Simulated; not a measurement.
# Lu8In8Rh8, r2SCAN +U: a self-consistent calculation at fixed positions

Program: an electronic-structure code (development build), plane waves with its own PAW datasets. The cell is strained, with displaced atoms. It was generated, and needn't be a real material.

## Input

Lengths are in Å, energies in eV and positions fractional. Keys for the starting density, mixing and convergence are left out.

```yaml
crystal:
  lattice:
    - [6.949039, 3.934974, 0.075018]
    - [-6.941296, 3.922036, -0.199771]
    - [0.168822, -0.128069, 8.445943]
  atoms:
    - { symbol: Lu, position: [0.151648, 0.07598, 0.828374] }
    - { symbol: Lu, position: [0.645295, 0.599587, 0.790036] }
    - { symbol: Lu, position: [0.617527, 0.117438, 0.323911] }
    - { symbol: Lu, position: [0.093301, 0.639675, 0.32631] }
    - { symbol: Lu, position: [0.902799, 0.351904, 0.703268] }
    - { symbol: Lu, position: [0.428109, 0.851262, 0.676594] }
    - { symbol: Lu, position: [0.386926, 0.424982, 0.179486] }
    - { symbol: Lu, position: [0.819883, 0.886425, 0.186484] }
    - { symbol: In, position: [0.190424, 0.077023, 0.439075] }
    - { symbol: In, position: [0.726202, 0.577634, 0.45971] }
    - { symbol: In, position: [0.571223, 0.202473, 0.956502] }
    - { symbol: In, position: [0.039632, 0.679472, 0.923931] }
    - { symbol: In, position: [0.948161, 0.278244, 0.038746] }
    - { symbol: In, position: [0.411874, 0.751848, 0.025343] }
    - { symbol: In, position: [0.29545, 0.430715, 0.558241] }
    - { symbol: In, position: [0.830576, 0.982539, 0.541152] }
    - { symbol: Rh, position: [0.974947, 0.219434, 0.354829] }
    - { symbol: Rh, position: [0.471926, 0.743763, 0.371979] }
    - { symbol: Rh, position: [0.274572, 0.52293, 0.837216] }
    - { symbol: Rh, position: [0.808609, 0.987352, 0.866663] }
    - { symbol: Rh, position: [0.228931, 0.999198, 0.129403] }
    - { symbol: Rh, position: [0.749926, 0.507201, 0.099443] }
    - { symbol: Rh, position: [0.490454, 0.253357, 0.641458] }
    - { symbol: Rh, position: [0.998552, 0.743511, 0.64303] }
kpoints:
  mp_grid: { grid: [3, 3, 2], shift: [0.0, 0.5, 0.0] }
magnetization:
  spin_polarized: false
scf:
  occupations: { method: gaussian, width: 0.078 }
  lower_state_search: "off"
hamiltonian:
  pseudopotentials: { kind: paw }
  xc: r2scan
  hubbard:
    projectors: all-electron-ortho-atomic
    sites: [{ species: Rh, l: d, u_eff: 3.29 }]
basis:
  ecutwfc: 500
```

## Result

- Free energy: -214162.2066 eV per cell, -8923.4253 eV per atom (its zero depends on the PAW datasets)
- Energy extrapolated to zero smearing: -214162.1925 eV per cell
- Valence electrons: 440
- k-points at the start of the run: 10
- Spin: not polarised

Electrons near each atom are the smooth valence density's integral over a sphere (radii in Å: Lu 1.40, In 1.40, Rh 1.40). The spheres may overlap, only waves up to 11 Å⁻¹ are summed, and the values aren't ionic charges.

| Atom | Electrons |
|---|---|
| Lu 1 | 23.09 |
| Lu 2 | 23.10 |
| Lu 3 | 22.96 |
| Lu 4 | 22.84 |
| Lu 5 | 22.95 |
| Lu 6 | 22.94 |
| Lu 7 | 22.91 |
| Lu 8 | 23.01 |
| In 9 | 11.78 |
| In 10 | 11.77 |
| In 11 | 11.78 |
| In 12 | 11.88 |
| In 13 | 11.80 |
| In 14 | 11.98 |
| In 15 | 11.88 |
| In 16 | 11.97 |
| Rh 17 | 16.85 |
| Rh 18 | 16.65 |
| Rh 19 | 16.98 |
| Rh 20 | 16.72 |
| Rh 21 | 16.44 |
| Rh 22 | 16.67 |
| Rh 23 | 16.56 |
| Rh 24 | 16.73 |

Eigenvalues of the Hubbard occupation matrices (for one spin):

- Rh 17 4d: 0.83 0.86 0.87 0.88 0.90
- Rh 18 4d: 0.83 0.85 0.87 0.89 0.90
- Rh 19 4d: 0.84 0.86 0.87 0.89 0.90
- Rh 20 4d: 0.84 0.86 0.87 0.88 0.90
- Rh 21 4d: 0.84 0.85 0.87 0.89 0.89
- Rh 22 4d: 0.84 0.85 0.87 0.89 0.90
- Rh 23 4d: 0.84 0.84 0.88 0.88 0.90
- Rh 24 4d: 0.84 0.85 0.87 0.88 0.90

Long-wave Fourier components of the smooth valence density, as the integral over the cell of the density times exp(-iG·r), in electrons:

| h k l | d, Å | Re | Im |
|---|---|---|---|
| 0 0 1 | 8.438 | -0.22 | 11.5 |
| 1 -1 0 | 6.941 | 10.4 | 11.2 |
| 1 0 0 | 6.844 | 4.01 | 8.82 |
| 0 1 0 | 6.828 | 0.05 | 10.3 |
| 1 -1 1 | 5.468 | 31.4 | -6.37 |
| 0 1 -1 | 5.433 | -2.39 | 8.61 |
| 1 0 -1 | 5.335 | -1.11 | -1.56 |
| 1 0 1 | 5.296 | 7.13 | 3.30 |
| 1 -1 -1 | 5.259 | 12.2 | -10.3 |
| 0 1 1 | 5.191 | -5.31 | -10.5 |
| 0 0 2 | 4.219 | -60.0 | 6.66 |
| 2 -1 0 | 3.992 | -7.10 | -7.69 |
| 1 -2 0 | 3.982 | 5.77 | 7.55 |
| 1 1 0 | 3.927 | 16.2 | -0.97 |

This state isn't known to be the ground state.
